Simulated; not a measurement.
# Lu2Zr2O2, r2SCANh: a self-consistent calculation at fixed positions

Program: an electronic-structure code (development build), plane waves with its own PAW datasets. The cell is a known structure type with other elements put in, at an estimated volume. It was generated, and needn't be a real material.

## Input

Lengths are in Å, energies in eV and positions fractional. Keys for the starting density, mixing and convergence are left out.

```yaml
crystal:
  lattice:
    - [3.476767, 0.0, 0.0]
    - [0.0, 3.476767, 0.0]
    - [0.0, 0.0, 7.715271]
  atoms:
    - { symbol: Lu, position: [0.75, 0.75, 0.36724] }
    - { symbol: Lu, position: [0.25, 0.25, 0.63276] }
    - { symbol: Zr, position: [0.25, 0.25, 0.1718] }
    - { symbol: Zr, position: [0.75, 0.75, 0.8282] }
    - { symbol: O, position: [0.75, 0.25, 0.5] }
    - { symbol: O, position: [0.25, 0.75, 0.5] }
kpoints:
  mp_grid: { grid: [3, 3, 2], shift: [0, 0, 0] }
magnetization:
  spin_polarized: false
scf:
  occupations: { method: fermi_dirac }
hamiltonian:
  pseudopotentials: { kind: paw }
  xc: r2scanh
basis:
  ecutwfc: 500
```

## Result

The hybrid ran on the mesh above. Its free energy and density were then corrected to a 5×5×3 mesh, by adding the change that an r2SCAN run showed between the two meshes.

- Free energy: -39007.8736 eV per cell, -6501.3123 eV per atom (its zero depends on the PAW datasets)
- Valence electrons: 86
- k-points at the start of the run: 6
- Spin: not polarised

Electrons near each atom are the smooth valence density's integral over a sphere (radii in Å: Lu 1.40, Zr 1.40, O 0.95). The spheres may overlap, only waves up to 11 Å⁻¹ are summed, and the values aren't ionic charges.

| Atom | Electrons |
|---|---|
| Lu 1 | 24.02 |
| Lu 2 | 24.02 |
| Zr 3 | 10.06 |
| Zr 4 | 10.06 |
| O 5 | 6.02 |
| O 6 | 6.02 |

Long-wave Fourier components of the smooth valence density, as its integral over the cell times exp(-iG·r), in electrons:

| h k l | d, Å | Re | Im |
|---|---|---|---|
| 0 0 1 | 7.715 | -32.6 | 0.00 |
| 0 0 2 | 3.858 | -2.23 | 0.00 |
| 0 1 1 | 3.170 | 15.6 | 0.00 |
| 0 1 -1 | 3.170 | -15.6 | 0.00 |
| 1 0 1 | 3.170 | 15.6 | 0.00 |
| 1 0 -1 | 3.170 | -15.6 | 0.00 |
| 0 1 2 | 2.583 | -39.3 | 0.00 |
| 0 1 -2 | 2.583 | 39.3 | 0.00 |
| 1 0 2 | 2.583 | -39.3 | 0.00 |
| 1 0 -2 | 2.583 | 39.3 | 0.00 |
| 0 0 3 | 2.572 | 6.74 | 0.00 |
| 1 1 0 | 2.458 | -31.1 | 0.00 |
| 1 -1 0 | 2.458 | 31.1 | 0.00 |
| 1 1 1 | 2.342 | 8.17 | 0.00 |

This state isn't known to be the ground state.
